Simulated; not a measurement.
# Zr2SeN2, a composed functional: a self-consistent calculation at fixed positions

Program: an electronic-structure code (development build), plane waves with its own PAW datasets. The cell is a known structure type with other elements put in, then strained and with its atoms displaced. It was generated, and needn't be a real material.

## Input

Lengths are in Å, energies in eV and positions fractional. Keys for the starting density, mixing and convergence are left out.

```yaml
crystal:
  lattice:
    - [1.822613, 3.232742, -0.021167]
    - [-1.849652, 3.248352, -0.041287]
    - [0.035788, -0.064134, 6.645954]
  atoms:
    - { symbol: Zr, position: [0.704639, 0.657381, 0.276722] }
    - { symbol: Zr, position: [0.329078, 0.355947, 0.712551] }
    - { symbol: Se, position: [0.06311, 0.953119, 0.989113] }
    - { symbol: "N", position: [0.65452, 0.666359, 0.639203] }
    - { symbol: "N", position: [0.322749, 0.351556, 0.378963] }
kpoints:
  mp_grid: { grid: [6, 6, 3], shift: [0.0, 0.0, 0.5] }
magnetization:
  spin_polarized: false
scf:
  occupations: { method: fermi_dirac }
  lower_state_search: "off"
hamiltonian:
  pseudopotentials: { kind: paw }
  xc:
    exchange: { pbe: { weight: 1.0, kappa: 0.722, mu: 0.1768 } }
    correlation: lda
basis:
  ecutwfc: 420
```

## Result

- Free energy: -14666.8044 eV per cell, -2933.3609 eV per atom (its zero depends on the PAW datasets)
- Energy extrapolated to zero smearing: -14666.8043 eV per cell
- Valence electrons: 50
- k-points at the start of the run: 56
- Spin: not polarised

Electrons near each atom are the smooth valence density's integral over a sphere (radii in Å: Zr 1.40, Se 1.40, N 1.02). The spheres may overlap, only waves up to 11 Å⁻¹ are summed, and the values aren't ionic charges.

| Atom | Electrons |
|---|---|
| Zr 1 | 10.01 |
| Zr 2 | 10.19 |
| Se 3 | 15.35 |
| N 4 | 4.94 |
| N 5 | 4.94 |

Long-wave Fourier components of the smooth valence density, as the integral over the cell of the density times exp(-iG·r), in electrons:

| h k l | d, Å | Re | Im |
|---|---|---|---|
| 0 0 1 | 6.645 | 4.14 | 1.26 |
| 0 0 2 | 3.322 | -0.96 | 0.81 |
| 1 1 0 | 3.240 | 1.39 | -0.23 |
| 0 1 0 | 3.206 | -0.58 | 3.88 |
| 1 0 0 | 3.183 | 1.98 | -4.21 |
| 1 1 -1 | 2.934 | 18.8 | -3.94 |
| 0 1 -1 | 2.909 | 9.67 | 3.05 |
| 1 1 1 | 2.890 | 9.21 | 0.31 |
| 1 0 -1 | 2.871 | 7.00 | -2.63 |
| 1 0 1 | 2.871 | 19.1 | -4.27 |
| 0 1 1 | 2.866 | 18.6 | 3.86 |
| 1 1 -2 | 2.342 | 15.1 | -1.77 |
| 0 1 -2 | 2.329 | 11.8 | 0.42 |
| 1 0 -2 | 2.299 | 9.17 | -6.40 |

This state isn't known to be the ground state.
